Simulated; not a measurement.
# Br2Li2O4H8, r2SCAN: a self-consistent calculation at fixed positions

Program: an electronic-structure code (development build), plane waves with its own PAW datasets. The cell is strained, with displaced atoms. It was generated, and needn't be a real material.

## Input

Lengths are in Å, energies in eV and positions fractional. Keys for the starting density, mixing and convergence are left out.

```yaml
crystal:
  lattice:
    - [5.136514, 0.015768, 0.09555]
    - [2.58164, 5.616534, 0.040203]
    - [0.970752, 2.610134, 5.586214]
  atoms:
    - { symbol: Br, position: [0.244145, 0.107635, 0.261287] }
    - { symbol: Br, position: [0.736991, 0.881304, 0.767954] }
    - { symbol: Li, position: [0.340067, 0.36275, 0.483534] }
    - { symbol: Li, position: [0.696471, 0.60869, 0.50453] }
    - { symbol: O, position: [0.996421, 0.706182, 0.291783] }
    - { symbol: O, position: [0.997421, 0.281401, 0.700289] }
    - { symbol: O, position: [0.617179, 0.47848, 0.290572] }
    - { symbol: O, position: [0.379565, 0.52699, 0.694625] }
    - { symbol: H, position: [0.964117, 0.867361, 0.307321] }
    - { symbol: H, position: [0.01814, 0.136712, 0.699979] }
    - { symbol: H, position: [0.814759, 0.351111, 0.289406] }
    - { symbol: H, position: [0.185202, 0.630926, 0.69701] }
    - { symbol: H, position: [0.593583, 0.624218, 0.126991] }
    - { symbol: H, position: [0.397661, 0.392381, 0.874078] }
    - { symbol: H, position: [0.974504, 0.78465, 0.121616] }
    - { symbol: H, position: [0.039174, 0.226606, 0.862631] }
kpoints:
  mp_grid: { grid: [4, 4, 3], shift: [0.5, 0.0, 0.5] }
magnetization:
  spin_polarized: false
scf:
  occupations: { method: fermi_dirac }
  lower_state_search: "off"
hamiltonian:
  pseudopotentials: { kind: paw }
  xc: r2scan
basis:
  ecutwfc: 500
```

## Result

- Free energy: -8406.2917 eV per cell, -525.3932 eV per atom (its zero depends on the PAW datasets)
- Energy extrapolated to zero smearing: -8406.2917 eV per cell
- Valence electrons: 52
- k-points at the start of the run: 24
- Spin: not polarised

Electrons near each atom are the smooth valence density's integral over a sphere (radii in Å: Br 1.40, Li 1.40, O 0.95, H 0.66). The spheres may overlap, only waves up to 11 Å⁻¹ are summed, and the values aren't ionic charges.

| Atom | Electrons |
|---|---|
| Br 1 | 6.16 |
| Br 2 | 6.16 |
| Li 3 | 3.40 |
| Li 4 | 3.59 |
| O 5 | 6.05 |
| O 6 | 6.18 |
| O 7 | 6.03 |
| O 8 | 6.02 |
| H 9 | 1.01 |
| H 10 | 1.40 |
| H 11 | 1.01 |
| H 12 | 1.15 |
| H 13 | 0.98 |
| H 14 | 0.87 |
| H 15 | 1.09 |
| H 16 | 1.11 |

Long-wave Fourier components of the smooth valence density, as its integral over the cell times exp(-iG·r), in electrons:

| h k l | d, Å | Re | Im |
|---|---|---|---|
| 0 0 1 | 5.571 | -10.0 | -0.40 |
| 0 1 0 | 5.083 | -9.76 | 0.05 |
| 0 1 1 | 4.935 | 10.2 | 1.47 |
| 1 0 0 | 4.660 | 2.72 | 0.34 |
| 1 1 0 | 4.391 | 0.14 | -0.73 |
| 1 1 1 | 4.235 | -3.31 | 0.45 |
| 1 0 -1 | 3.610 | 0.24 | 0.95 |
| 1 0 1 | 3.540 | 1.21 | 0.55 |
| 0 1 -1 | 3.150 | 1.46 | 0.41 |
| 0 1 2 | 3.045 | -0.17 | 0.88 |
| 1 2 1 | 3.027 | 1.99 | -0.42 |
| 1 1 -1 | 2.982 | -0.36 | 0.35 |
| 1 -1 0 | 2.916 | 11.6 | -0.23 |
| 1 -1 -1 | 2.905 | 17.1 | 0.85 |

This state isn't known to be the ground state.
